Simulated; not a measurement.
# Cd6Tm2, PBE: a self-consistent calculation at fixed positions

Program: an electronic-structure code (development build), plane waves with its own PAW datasets. The cell is strained, with displaced atoms. It was generated, and needn't be a real material.

## Input

Lengths are in Å, energies in eV and positions fractional. Keys for the starting density, mixing and convergence are left out.

```yaml
crystal:
  lattice:
    - [3.719278, 5.463134, 0.092068]
    - [3.58698, -5.374624, -0.24855]
    - [0.105636, -0.153835, -4.698817]
  atoms:
    - { symbol: Cd, position: [0.837192, 0.201704, 0.742242] }
    - { symbol: Cd, position: [0.175795, 0.816467, 0.340617] }
    - { symbol: Cd, position: [0.321878, 0.133775, 0.801926] }
    - { symbol: Cd, position: [0.727925, 0.890436, 0.207839] }
    - { symbol: Cd, position: [0.139065, 0.319541, 0.178499] }
    - { symbol: Cd, position: [0.900794, 0.732572, 0.767961] }
    - { symbol: Tm, position: [0.348354, 0.629191, 0.737541] }
    - { symbol: Tm, position: [0.634262, 0.389544, 0.24697] }
kpoints:
  mp_grid: { grid: [3, 3, 4], shift: [0.5, 0.0, 0.5] }
magnetization:
  spin_polarized: false
scf:
  occupations: { method: fermi_dirac }
  lower_state_search: "off"
hamiltonian:
  pseudopotentials: { kind: paw }
  xc: pbe
basis:
  ecutwfc: 420
```

## Result

- Free energy: -75350.1045 eV per cell, -9418.7631 eV per atom (its zero depends on the PAW datasets)
- Energy extrapolated to zero smearing: -75349.7021 eV per cell
- Valence electrons: 166
- k-points at the start of the run: 18
- Spin: not polarised

Electrons near each atom are the smooth valence density's integral over a sphere (radii in Å: Cd 1.40, Tm 1.40). The spheres may overlap, only waves up to 11 Å⁻¹ are summed, and the values aren't ionic charges.

| Atom | Electrons |
|---|---|
| Cd 1 | 18.80 |
| Cd 2 | 18.90 |
| Cd 3 | 18.84 |
| Cd 4 | 18.81 |
| Cd 5 | 18.89 |
| Cd 6 | 18.86 |
| Tm 7 | 20.98 |
| Tm 8 | 20.89 |

Long-wave Fourier components of the smooth valence density, as its integral over the cell times exp(-iG·r), in electrons:

| h k l | d, Å | Re | Im |
|---|---|---|---|
| 1 0 0 | 6.126 | 7.62 | -3.79 |
| 0 1 0 | 5.978 | -1.04 | 0.65 |
| 1 -1 0 | 5.409 | 5.93 | -1.37 |
| 0 0 1 | 4.688 | 7.94 | 3.85 |
| 0 1 1 | 3.827 | -4.62 | -10.3 |
| 1 0 1 | 3.725 | 10.5 | 6.50 |
| 1 0 -1 | 3.721 | -11.7 | 0.64 |
| 1 -1 -1 | 3.662 | 18.0 | 13.8 |
| 1 1 0 | 3.650 | 13.8 | 10.4 |
| 0 1 -1 | 3.565 | 5.40 | -16.3 |
| 1 -1 1 | 3.434 | 8.64 | 1.00 |
| 2 -1 0 | 3.268 | -1.47 | 9.55 |
| 1 -2 0 | 3.200 | -3.03 | -3.40 |
| 2 0 0 | 3.063 | -41.1 | 6.91 |

This state isn't known to be the ground state.
